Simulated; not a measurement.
# PtF, PBE: a self-consistent calculation at fixed positions

Program: an electronic-structure code (development build), plane waves with its own PAW datasets. The cell is a known structure type with other elements put in, at an estimated volume, with no exact symmetry. It was generated, and needn't be a real material.

## Input

Lengths are in Å, energies in eV and positions fractional. Keys for the starting density, mixing and convergence are left out.

```yaml
crystal:
  lattice:
    - [0.0007625, 2.26206282, 2.255714]
    - [2.27014113, 0.00410463, 2.25237087]
    - [2.27118869, 2.25976826, 0.00305706]
  atoms:
    - { symbol: Pt, position: [0.047475, 0.95063, 0.007199] }
    - { symbol: F, position: [0.467151, 0.462773, 0.581472] }
kpoints:
  mp_grid: { grid: [7, 7, 7], shift: [0.5, 0.0, 0.5] }
magnetization:
  spin_polarized: false
scf:
  occupations: { method: fermi_dirac, width: 0.0339 }
hamiltonian:
  pseudopotentials: { kind: paw }
  xc: pbe
basis:
  ecutwfc: 420
```

## Result

- Free energy: -13326.7113 eV per cell, -6663.3557 eV per atom (its zero depends on the PAW datasets)
- Energy extrapolated to zero smearing: -13326.7073 eV per cell
- Valence electrons: 25
- k-points at the start of the run: 172
- Spin: not polarised

Electrons near each atom are the smooth valence density's integral over a sphere (radii in Å: Pt 1.40, F 0.96). The spheres may overlap, only waves up to 11 Å⁻¹ are summed, and the values aren't ionic charges.

| Atom | Electrons |
|---|---|
| Pt 1 | 16.91 |
| F 2 | 6.74 |

Long-wave Fourier components of the smooth valence density, as its integral over the cell times exp(-iG·r), in electrons:

| h k l | d, Å | Re | Im |
|---|---|---|---|
| 1 1 1 | 2.613 | 4.54 | 0.04 |
| 1 0 0 | 2.612 | 4.21 | -3.76 |
| 0 0 1 | 2.608 | 5.12 | 1.96 |
| 0 1 0 | 2.607 | 4.20 | 1.74 |
| 0 1 1 | 2.270 | 11.9 | 0.88 |
| 1 0 1 | 2.259 | 11.5 | -3.95 |
| 1 1 0 | 2.252 | 11.8 | 1.94 |
| 1 1 2 | 1.602 | 6.52 | -1.94 |
| 1 -1 0 | 1.601 | 6.27 | -2.40 |
| 1 0 -1 | 1.599 | 6.15 | 0.92 |
| 1 2 1 | 1.599 | 6.85 | 1.60 |
| 2 1 1 | 1.597 | 6.72 | -0.92 |
| 0 1 -1 | 1.593 | 5.90 | 3.38 |
| 1 2 2 | 1.368 | 0.32 | 1.34 |

This state isn't known to be the ground state.
